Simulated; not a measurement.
# GeCu2Se4Cd, PBE: a self-consistent calculation at fixed positions

Program: an electronic-structure code (development build), plane waves with its own PAW datasets. The cell is strained, with displaced atoms. It was generated, and needn't be a real material.

## Input

Lengths are in Å, energies in eV and positions fractional. Keys for the starting density, mixing and convergence are left out.

```yaml
crystal:
  lattice:
    - [0.004278, 5.78956, -0.032813]
    - [5.745856, 0.004278, 0.095093]
    - [2.78364, 2.928467, -5.431896]
  atoms:
    - { symbol: Ge, position: [0.508484, 0.508395, 0.989576] }
    - { symbol: Cu, position: [0.248549, 0.748945, 0.497396] }
    - { symbol: Cu, position: [0.756487, 0.251526, 0.495706] }
    - { symbol: Se, position: [0.407997, 0.400745, 0.735505] }
    - { symbol: Se, position: [0.591222, 0.140633, 0.265323] }
    - { symbol: Se, position: [0.861869, 0.858382, 0.735493] }
    - { symbol: Se, position: [0.140299, 0.596953, 0.274024] }
    - { symbol: Cd, position: [0.008328, 0.001749, 0.991083] }
kpoints:
  mp_grid: { grid: [4, 4, 4], shift: [0.0, 0.5, 0.0] }
magnetization:
  spin_polarized: false
scf:
  occupations: { method: gaussian, width: 0.0132 }
  lower_state_search: "off"
hamiltonian:
  pseudopotentials: { kind: paw }
  xc: pbe
basis:
  ecutwfc: 420
```

## Result

- Free energy: -47678.5747 eV per cell, -5959.8218 eV per atom (its zero depends on the PAW datasets)
- Energy extrapolated to zero smearing: -47678.5747 eV per cell
- Valence electrons: 136
- k-points at the start of the run: 32
- Spin: not polarised

Electrons near each atom are the smooth valence density's integral over a sphere (radii in Å: Ge 1.40, Cu 1.40, Se 1.40, Cd 1.40). The spheres may overlap, only waves up to 11 Å⁻¹ are summed, and the values aren't ionic charges.

| Atom | Electrons |
|---|---|
| Ge 1 | 13.15 |
| Cu 2 | 18.66 |
| Cu 3 | 18.60 |
| Se 4 | 15.17 |
| Se 5 | 15.14 |
| Se 6 | 15.21 |
| Se 7 | 15.17 |
| Cd 8 | 18.72 |

Long-wave Fourier components of the smooth valence density, as its integral over the cell times exp(-iG·r), in electrons:

| h k l | d, Å | Re | Im |
|---|---|---|---|
| 0 0 1 | 5.460 | -11.2 | 1.08 |
| 0 1 0 | 5.154 | -0.17 | 0.32 |
| 1 0 1 | 5.139 | -1.52 | 0.76 |
| 1 0 0 | 5.091 | 0.56 | -0.44 |
| 0 1 1 | 5.015 | 0.88 | 0.18 |
| 1 1 1 | 4.081 | -4.84 | -1.38 |
| 1 -1 0 | 4.074 | -4.74 | -1.52 |
| 1 -1 1 | 3.316 | 55.7 | 46.0 |
| 1 1 0 | 3.294 | 54.3 | 42.5 |
| 1 1 2 | 3.245 | 52.8 | -42.7 |
| 1 -1 -1 | 3.217 | 54.2 | -47.3 |
| 0 1 -1 | 3.122 | 9.80 | -0.08 |
| 1 0 2 | 3.098 | 10.8 | 0.68 |
| 1 0 -1 | 3.066 | 7.98 | 0.01 |

This state isn't known to be the ground state.
